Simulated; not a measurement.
# W2Cu2O8, a composed functional: a self-consistent calculation at fixed positions

Program: an electronic-structure code (development build), plane waves with its own PAW datasets. The cell is disordered. It was generated, and needn't be a real material.

## Input

Lengths are in Å, energies in eV and positions fractional. Keys for the starting density, mixing and convergence are left out.

```yaml
crystal:
  lattice:
    - [4.238348, -0.290703, -0.453369]
    - [-1.289131, 5.302463, -0.377661]
    - [0.541155, 0.200849, 6.069793]
  atoms:
    - { symbol: W, position: [0.989819, 0.51915, 0.829202] }
    - { symbol: W, position: [0.636512, 0.911249, 0.718554] }
    - { symbol: Cu, position: [0.200371, 0.508814, 0.324318] }
    - { symbol: Cu, position: [0.387219, 0.232992, 0.006864] }
    - { symbol: O, position: [0.002454, 0.990736, 0.205505] }
    - { symbol: O, position: [0.611776, 0.917048, 0.32299] }
    - { symbol: O, position: [0.310598, 0.834477, 0.105328] }
    - { symbol: O, position: [0.115102, 0.868643, 0.527572] }
    - { symbol: O, position: [0.699328, 0.254343, 0.385352] }
    - { symbol: O, position: [0.180154, 0.186237, 0.64661] }
    - { symbol: O, position: [0.768412, 0.589645, 0.475803] }
    - { symbol: O, position: [0.674859, 0.728618, 0.087821] }
kpoints:
  mp_grid: { grid: [5, 4, 3], shift: [0.5, 0.0, 0.5] }
magnetization:
  spin_polarized: false
scf:
  occupations: { method: cold, width: 0.0394 }
  lower_state_search: "off"
hamiltonian:
  pseudopotentials: { kind: paw }
  xc:
    exchange: { pbe: { weight: 1.0, kappa: 1.145, mu: 0.2039 } }
    correlation: pbe
basis:
  ecutwfc: 420
```

## Result

- Free energy: -38483.7975 eV per cell, -3206.9831 eV per atom (its zero depends on the PAW datasets)
- Energy extrapolated to zero smearing: -38483.7979 eV per cell
- Valence electrons: 114
- k-points at the start of the run: 31
- Spin: not polarised

Electrons near each atom are the smooth valence density's integral over a sphere (radii in Å: W 1.40, Cu 1.40, O 0.95). The spheres may overlap, only waves up to 11 Å⁻¹ are summed, and the values aren't ionic charges.

| Atom | Electrons |
|---|---|
| W 1 | 11.84 |
| W 2 | 11.80 |
| Cu 3 | 18.19 |
| Cu 4 | 18.34 |
| O 5 | 5.36 |
| O 6 | 5.43 |
| O 7 | 5.44 |
| O 8 | 5.39 |
| O 9 | 5.36 |
| O 10 | 5.42 |
| O 11 | 5.44 |
| O 12 | 5.41 |

Long-wave Fourier components of the smooth valence density, as its integral over the cell times exp(-iG·r), in electrons:

| h k l | d, Å | Re | Im |
|---|---|---|---|
| 0 0 1 | 6.082 | 2.64 | -10.5 |
| 0 1 0 | 5.219 | -3.90 | 0.21 |
| 0 1 -1 | 4.098 | 1.51 | -16.9 |
| 1 0 0 | 4.083 | -2.17 | -13.3 |
| 0 1 1 | 3.837 | 5.76 | -2.98 |
| 1 -1 0 | 3.804 | -1.34 | 3.23 |
| 1 0 -1 | 3.452 | -2.74 | -9.96 |
| 1 0 1 | 3.331 | -23.2 | -5.70 |
| 1 -1 1 | 3.244 | 16.3 | -12.3 |
| 1 -1 -1 | 3.207 | -0.59 | -12.8 |
| 0 0 2 | 3.041 | -0.57 | 6.98 |
| 1 1 0 | 2.836 | -24.9 | 16.3 |
| 0 1 -2 | 2.707 | -3.06 | 11.7 |
| 1 1 -1 | 2.635 | -21.0 | 13.4 |

This state isn't known to be the ground state.
